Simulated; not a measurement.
# S2GdK, HSE06: a self-consistent calculation at fixed positions

Program: an electronic-structure code (development build), plane waves with its own PAW datasets. The cell is strained, with displaced atoms. It was generated, and needn't be a real material.

## Input

Lengths are in Å, energies in eV and positions fractional. Keys for the starting density, mixing and convergence are left out.

```yaml
crystal:
  lattice:
    - [2.063382, 3.482994, 0.02349]
    - [-1.991116, 3.441271, -0.031472]
    - [0.074459, -2.316352, 7.14147]
  atoms:
    - { symbol: S, position: [0.317582, 0.2395, 0.709056] }
    - { symbol: S, position: [0.838303, 0.672559, 0.320765] }
    - { symbol: Gd, position: [0.540407, 0.480607, 0.48966], spin: 7.0 }
    - { symbol: K, position: [0.019222, 0.977235, 0.018238] }
kpoints:
  mp_grid: { grid: [3, 3, 2], shift: [0, 0, 0] }
magnetization:
  spin_polarized: true
scf:
  occupations: { method: fermi_dirac }
hamiltonian:
  pseudopotentials: { kind: paw }
  xc: hse06
basis:
  ecutwfc: 420
```

## Result

The hybrid ran on the mesh above. Its free energy and density were then corrected to a 5×5×3 mesh, by adding the change that a PBE run showed between the two meshes.

- Free energy: -12685.9651 eV per cell, -3171.4913 eV per atom (its zero depends on the PAW datasets)
- Valence electrons: 39
- k-points at the start of the run: 10
- Spin: collinear
- Total spin moment of the cell: about 7.0 μB

Electrons near each atom are the smooth valence density's integral over a sphere (radii in Å: S 1.32, Gd 1.40, K 1.40). The spheres may overlap, only waves up to 11 Å⁻¹ are summed, and the values aren't ionic charges. The spin moments are the program's own, from other spheres that don't overlap.

| Atom | Electrons | Spin moment, μB |
|---|---|---|
| S 1 | 5.42 | -0.03 |
| S 2 | 5.59 | -0.03 |
| Gd 3 | 15.78 | 6.91 |
| K 4 | 7.87 | 0.00 |

Long-wave Fourier components of the smooth valence density, as its integral over the cell times exp(-iG·r), in electrons:

| h k l | d, Å | Re | Im |
|---|---|---|---|
| 0 0 1 | 7.137 | -11.7 | -1.50 |
| 0 0 2 | 3.568 | 12.1 | 1.23 |
| 1 0 0 | 3.495 | -5.18 | 2.03 |
| 1 1 -1 | 3.419 | -2.45 | 2.62 |
| 0 1 0 | 3.408 | -7.15 | -0.95 |
| 1 0 -1 | 3.330 | 10.6 | -1.17 |
| 0 1 -1 | 3.322 | 11.5 | 0.07 |
| 1 1 0 | 3.291 | 10.4 | -0.04 |
| 1 0 1 | 2.978 | 19.2 | -5.85 |
| 1 1 -2 | 2.910 | 17.9 | -1.44 |
| 0 1 1 | 2.877 | 19.7 | 2.95 |
| 0 1 -2 | 2.728 | -2.08 | 3.35 |
| 1 0 -2 | 2.694 | -1.75 | 3.23 |
| 1 1 1 | 2.688 | -4.01 | -0.05 |

This state isn't known to be the ground state.
